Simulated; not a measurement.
# P6Bi2Ag2, a composed functional: a self-consistent calculation at fixed positions

Program: an electronic-structure code (development build), plane waves with its own PAW datasets. The cell is a known structure type with other elements put in, at an estimated volume. It was generated, and needn't be a real material.

## Input

Lengths are in Å, energies in eV and positions fractional. Keys for the starting density, mixing and convergence are left out.

```yaml
crystal:
  lattice:
    - [6.253238, 0.0, 0.0]
    - [-3.126619, 5.415464, 0.0]
    - [0.0, -3.610306, 5.955785]
  atoms:
    - { symbol: P, position: [0.5375, 0.479, 0.7815] }
    - { symbol: P, position: [0.3025, 0.84, 0.7815] }
    - { symbol: P, position: [0.9415, 0.244, 0.7815] }
    - { symbol: P, position: [0.4625, 0.521, 0.2185] }
    - { symbol: P, position: [0.6975, 0.16, 0.2185] }
    - { symbol: P, position: [0.0585, 0.756, 0.2185] }
    - { symbol: Bi, position: [0.3404, 0.6808, 0.0212] }
    - { symbol: Bi, position: [0.6596, 0.3192, 0.9788] }
    - { symbol: Ag, position: [0.1312, 0.2624, 0.3936] }
    - { symbol: Ag, position: [0.8688, 0.7376, 0.6064] }
kpoints:
  mp_grid: { grid: [4, 4, 3], shift: [0.0, 0.0, 0.0] }
magnetization:
  spin_polarized: false
scf:
  occupations: { method: gaussian, width: 0.1566 }
  lower_state_search: "off"
hamiltonian:
  pseudopotentials: { kind: paw }
  xc:
    exchange: { pbe: { weight: 1.0, kappa: 0.862, mu: 0.2421 } }
    correlation: pbe
basis:
  ecutwfc: 420
```

## Result

- Free energy: -44637.4272 eV per cell, -4463.7427 eV per atom (its zero depends on the PAW datasets)
- Energy extrapolated to zero smearing: -44637.3648 eV per cell
- Valence electrons: 98
- k-points at the start of the run: 26
- Spin: not polarised

Electrons near each atom are the smooth valence density's integral over a sphere (radii in Å: P 1.39, Bi 1.40, Ag 1.40). The spheres may overlap, only waves up to 11 Å⁻¹ are summed, and the values aren't ionic charges.

| Atom | Electrons |
|---|---|
| P 1 | 4.74 |
| P 2 | 4.74 |
| P 3 | 4.74 |
| P 4 | 4.74 |
| P 5 | 4.74 |
| P 6 | 4.74 |
| Bi 7 | 13.71 |
| Bi 8 | 13.71 |
| Ag 9 | 17.97 |
| Ag 10 | 17.97 |

Long-wave Fourier components of the smooth valence density, as its integral over the cell times exp(-iG·r), in electrons:

| h k l | d, Å | Re | Im |
|---|---|---|---|
| 0 0 1 | 5.956 | 2.47 | 0.00 |
| 0 1 -1 | 5.183 | 7.13 | 0.00 |
| 1 0 0 | 5.183 | 7.13 | 0.00 |
| 1 -1 0 | 5.183 | 7.13 | 0.00 |
| 0 1 0 | 4.631 | -14.4 | 0.00 |
| 1 0 -1 | 4.631 | -14.4 | 0.00 |
| 1 -1 1 | 4.631 | -14.4 | 0.00 |
| 0 1 -2 | 3.446 | -37.4 | 0.00 |
| 1 0 1 | 3.446 | -37.4 | 0.00 |
| 1 -1 -1 | 3.446 | -37.4 | 0.00 |
| 1 1 -1 | 3.127 | 37.0 | 0.00 |
| 1 -2 1 | 3.127 | 37.0 | 0.00 |
| 2 -1 0 | 3.127 | 37.0 | 0.00 |
| 0 1 1 | 2.983 | -17.9 | 0.00 |

This state isn't known to be the ground state.
